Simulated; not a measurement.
# La4Se8Cu4, PBE: a self-consistent calculation at fixed positions

Program: an electronic-structure code (development build), plane waves with its own PAW datasets. The cell is a known structure type with other elements put in, then strained and with its atoms displaced. It was generated, and needn't be a real material.

## Input

Lengths are in Å, energies in eV and positions fractional. Keys for the starting density, mixing and convergence are left out.

```yaml
crystal:
  lattice:
    - [6.953222, -0.03417, -0.054667]
    - [-0.037742, 7.660592, 0.021905]
    - [-1.161611, 0.025942, 7.255322]
  atoms:
    - { symbol: La, position: [0.804995, 0.037411, 0.210268] }
    - { symbol: La, position: [0.221216, 0.559752, 0.286935] }
    - { symbol: La, position: [0.198474, 0.94013, 0.782244] }
    - { symbol: La, position: [0.791555, 0.472946, 0.704995] }
    - { symbol: Se, position: [0.400553, 0.593646, 0.714775] }
    - { symbol: Se, position: [0.557172, 0.126499, 0.752165] }
    - { symbol: Se, position: [0.587986, 0.411013, 0.309428] }
    - { symbol: Se, position: [0.434773, 0.873873, 0.219566] }
    - { symbol: Cu, position: [0.432483, 0.140345, 0.426834] }
    - { symbol: Cu, position: [0.600016, 0.649943, 0.055765] }
    - { symbol: Cu, position: [0.59151, 0.880314, 0.559316] }
    - { symbol: Cu, position: [0.421587, 0.363105, 0.925032] }
    - { symbol: Se, position: [0.07334, 0.218306, 0.519944] }
    - { symbol: Se, position: [0.906386, 0.716103, 0.966535] }
    - { symbol: Se, position: [0.920701, 0.74486, 0.467266] }
    - { symbol: Se, position: [0.113666, 0.298592, 0.040476] }
kpoints:
  mp_grid: { grid: [3, 3, 3], shift: [0.5, 0.0, 0.5] }
magnetization:
  spin_polarized: false
scf:
  occupations: { method: fermi_dirac }
  lower_state_search: "off"
hamiltonian:
  pseudopotentials: { kind: paw }
  xc: pbe
basis:
  ecutwfc: 420
```

## Result

- Free energy: -95272.6867 eV per cell, -5954.5429 eV per atom (its zero depends on the PAW datasets)
- Energy extrapolated to zero smearing: -95272.6855 eV per cell
- Valence electrons: 248
- k-points at the start of the run: 14
- Spin: not polarised

Electrons near each atom are the smooth valence density's integral over a sphere (radii in Å: La 1.40, Se 1.40, Cu 1.40). The spheres may overlap, only waves up to 11 Å⁻¹ are summed, and the values aren't ionic charges.

| Atom | Electrons |
|---|---|
| La 1 | 8.12 |
| La 2 | 8.27 |
| La 3 | 8.17 |
| La 4 | 8.24 |
| Se 5 | 15.15 |
| Se 6 | 15.21 |
| Se 7 | 15.13 |
| Se 8 | 15.21 |
| Cu 9 | 18.49 |
| Cu 10 | 18.51 |
| Cu 11 | 18.42 |
| Cu 12 | 18.54 |
| Se 13 | 15.09 |
| Se 14 | 15.22 |
| Se 15 | 15.13 |
| Se 16 | 15.13 |

Long-wave Fourier components of the smooth valence density, as the integral over the cell of the density times exp(-iG·r), in electrons:

| h k l | d, Å | Re | Im |
|---|---|---|---|
| 0 1 0 | 7.660 | -7.29 | 3.25 |
| 0 0 1 | 7.246 | -6.61 | -0.35 |
| 1 0 0 | 6.857 | -54.2 | 1.62 |
| 1 0 -1 | 5.452 | -0.35 | -2.08 |
| 0 1 1 | 5.279 | -31.0 | 3.76 |
| 0 1 -1 | 5.249 | -38.3 | 7.10 |
| 1 -1 0 | 5.132 | 28.2 | -2.92 |
| 1 1 0 | 5.087 | -34.4 | 5.80 |
| 1 0 1 | 4.613 | 5.18 | -5.14 |
| 1 -1 -1 | 4.466 | 23.6 | 2.57 |
| 1 1 -1 | 4.419 | 24.6 | -5.65 |
| 1 -1 1 | 3.956 | 30.0 | 3.17 |
| 1 1 1 | 3.948 | 2.37 | -0.01 |
| 0 2 0 | 3.830 | -26.6 | -3.78 |

This state isn't known to be the ground state.
